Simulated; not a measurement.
# Zr4N4BeCo, a composed functional: a self-consistent calculation at fixed positions

Program: an electronic-structure code (development build), plane waves with its own PAW datasets. The cell is a stack of two films. It was generated, and needn't be a real material.

## Input

Lengths are in Å, energies in eV and positions fractional. Keys for the starting density, mixing and convergence are left out.

```yaml
crystal:
  lattice:
    - [2.859983, 0.004729, -0.002161]
    - [0.795155, 2.649771, -0.001356]
    - [-0.011211, -0.004248, 14.844521]
  atoms:
    - { symbol: Zr, position: [0.946951, 0.755115, 0.050384] }
    - { symbol: Zr, position: [0.252922, 0.049592, 0.250899] }
    - { symbol: Zr, position: [0.65693, 0.38463, 0.451255] }
    - { symbol: Zr, position: [0.964079, 0.692653, 0.653846] }
    - { symbol: "N", position: [0.611997, 0.373785, 0.14535] }
    - { symbol: "N", position: [0.945019, 0.72161, 0.347692] }
    - { symbol: "N", position: [0.282056, 0.029233, 0.552837] }
    - { symbol: "N", position: [0.605621, 0.416023, 0.749687] }
    - { symbol: Be, position: [0.307331, 0.077528, 0.943779] }
    - { symbol: Co, position: [0.830383, 0.545927, 0.866163] }
kpoints:
  mp_grid: { grid: [7, 7, 2], shift: [0.0, 0.5, 0.5] }
magnetization:
  spin_polarized: false
scf:
  occupations: { method: cold, width: 0.2183 }
  lower_state_search: "off"
hamiltonian:
  pseudopotentials: { kind: paw }
  xc: { exchange: { b88: 0.28, slater: 0.72 }, correlation: vwn5 }
basis:
  ecutwfc: 420
```

## Result

- Free energy: -23198.9142 eV per cell, -2319.8914 eV per atom (its zero depends on the PAW datasets)
- Energy extrapolated to zero smearing: -23198.9041 eV per cell
- Valence electrons: 87
- k-points at the start of the run: 49
- Spin: not polarised

Electrons near each atom are the smooth valence density's integral over a sphere (radii in Å: Zr 1.40, N 1.02, Be 1.31, Co 1.39). The spheres may overlap, only waves up to 11 Å⁻¹ are summed, and the values aren't ionic charges.

| Atom | Electrons |
|---|---|
| Zr 1 | 10.75 |
| Zr 2 | 10.66 |
| Zr 3 | 10.60 |
| Zr 4 | 10.69 |
| N 5 | 4.99 |
| N 6 | 5.07 |
| N 7 | 5.00 |
| N 8 | 4.86 |
| Be 9 | 2.90 |
| Co 10 | 16.92 |

Long-wave Fourier components of the smooth valence density, as its integral over the cell times exp(-iG·r), in electrons:

| h k l | d, Å | Re | Im |
|---|---|---|---|
| 0 0 1 | 14.845 | 1.82 | 2.62 |
| 0 0 2 | 7.422 | -1.40 | 4.16 |
| 0 0 3 | 4.948 | -5.06 | 2.98 |
| 0 0 4 | 3.711 | -8.28 | -1.80 |
| 0 0 5 | 2.969 | -7.94 | -20.2 |
| 1 0 0 | 2.738 | 10.3 | 14.0 |
| 1 0 -1 | 2.693 | 15.9 | 2.22 |
| 1 0 1 | 2.692 | -4.66 | 11.5 |
| 0 1 0 | 2.648 | -13.7 | 6.79 |
| 0 1 -1 | 2.607 | -1.41 | 17.5 |
| 0 1 1 | 2.607 | -10.9 | -8.06 |
| 1 0 -2 | 2.570 | 11.7 | 0.75 |
| 1 0 2 | 2.568 | -10.3 | 4.75 |
| 0 1 -2 | 2.495 | -0.32 | 12.5 |

This state isn't known to be the ground state.
